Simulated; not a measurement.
# CuCoP2O7, PBE: a self-consistent calculation at fixed positions

Program: an electronic-structure code (development build), plane waves with its own PAW datasets. The cell matches entry 4030618 of the Crystallography Open Database, at 0.969 times its volume per atom.

## Input

Lengths are in Å, energies in eV and positions fractional. Keys for the starting density, mixing and convergence are left out.

```yaml
crystal:
  lattice:
    - [6.8390363, 0.0, 0.0]
    - [5.14699817, 4.111743, 0.0]
    - [-4.25417345, 2.05615349, 4.08852075]
  atoms:
    - { symbol: Cu, position: [0.1731, 0.7462, 0.4502], spin: 1.0 }
    - { symbol: Co, position: [0.9221, 0.3688, 0.1959], spin: -3.0 }
    - { symbol: P, position: [0.14, 0.263, 0.828], spin: 0.0 }
    - { symbol: P, position: [0.962, 0.847, 0.828], spin: 0.0 }
    - { symbol: O, position: [0.852, 0.397, 0.847], spin: 0.0 }
    - { symbol: O, position: [0.007, 0.258, 0.526], spin: 0.0 }
    - { symbol: O, position: [0.63, 0.91, 0.123], spin: 0.0 }
    - { symbol: O, position: [0.905, 0.628, 0.683], spin: 0.0 }
    - { symbol: O, position: [0.288, 0.707, 0.841], spin: 0.0 }
    - { symbol: O, position: [0.492, 0.167, 0.529], spin: 0.0 }
    - { symbol: O, position: [0.058, 0.915, 0.118], spin: 0.0 }
kpoints:
  mp_grid: { grid: [6, 5, 5], shift: [0.0, 0.5, 0.5] }
magnetization:
  spin_polarized: true
scf:
  occupations: { method: fermi_dirac, width: 0.0333 }
hamiltonian:
  pseudopotentials: { kind: paw }
  xc: pbe
basis:
  ecutwfc: 420
```

## Result

- Free energy: -17232.0101 eV per cell, -1566.5464 eV per atom (its zero depends on the PAW datasets)
- Energy extrapolated to zero smearing: -17231.9969 eV per cell
- Valence electrons: 88
- k-points at the start of the run: 76
- Spin: collinear
- Total spin moment of the cell: about -2.4 μB

Electrons near each atom are the smooth valence density's integral over a sphere (radii in Å: Cu 1.40, Co 1.39, P 1.39, O 0.95). The spheres may overlap, only waves up to 11 Å⁻¹ are summed, and the values aren't ionic charges. The spin moments are the program's own, from other spheres that don't overlap.

| Atom | Electrons | Spin moment, μB |
|---|---|---|
| Cu 1 | 18.54 | 0.51 |
| Co 2 | 16.71 | -2.48 |
| P 3 | 10.56 | 0.00 |
| P 4 | 10.17 | 0.00 |
| O 5 | 6.00 | -0.01 |
| O 6 | 6.06 | -0.05 |
| O 7 | 5.92 | 0.01 |
| O 8 | 6.02 | -0.01 |
| O 9 | 5.93 | -0.01 |
| O 10 | 6.04 | -0.04 |
| O 11 | 5.93 | 0.01 |

Long-wave Fourier components of the smooth valence density, as its integral over the cell times exp(-iG·r), in electrons:

| h k l | d, Å | Re | Im |
|---|---|---|---|
| 1 1 0 | 5.009 | 6.35 | -7.74 |
| 1 1 -1 | 4.996 | -0.19 | -9.99 |
| 1 0 -1 | 4.269 | -3.38 | 21.4 |
| 0 0 1 | 4.088 | -7.42 | -5.66 |
| 0 1 1 | 3.674 | -3.58 | -9.09 |
| 0 1 0 | 3.673 | -6.35 | 6.48 |
| 2 2 -1 | 3.162 | -9.58 | -9.23 |
| 1 2 0 | 2.969 | -20.4 | 35.6 |
| 1 0 0 | 2.955 | 26.2 | -4.71 |
| 1 0 -2 | 2.950 | -22.5 | -12.8 |
| 2 1 -1 | 2.944 | 4.72 | 18.8 |
| 2 1 -2 | 2.939 | 19.0 | -4.75 |
| 1 1 1 | 2.506 | -11.0 | -12.3 |
| 2 2 0 | 2.505 | 1.99 | 13.6 |

This state isn't known to be the ground state.
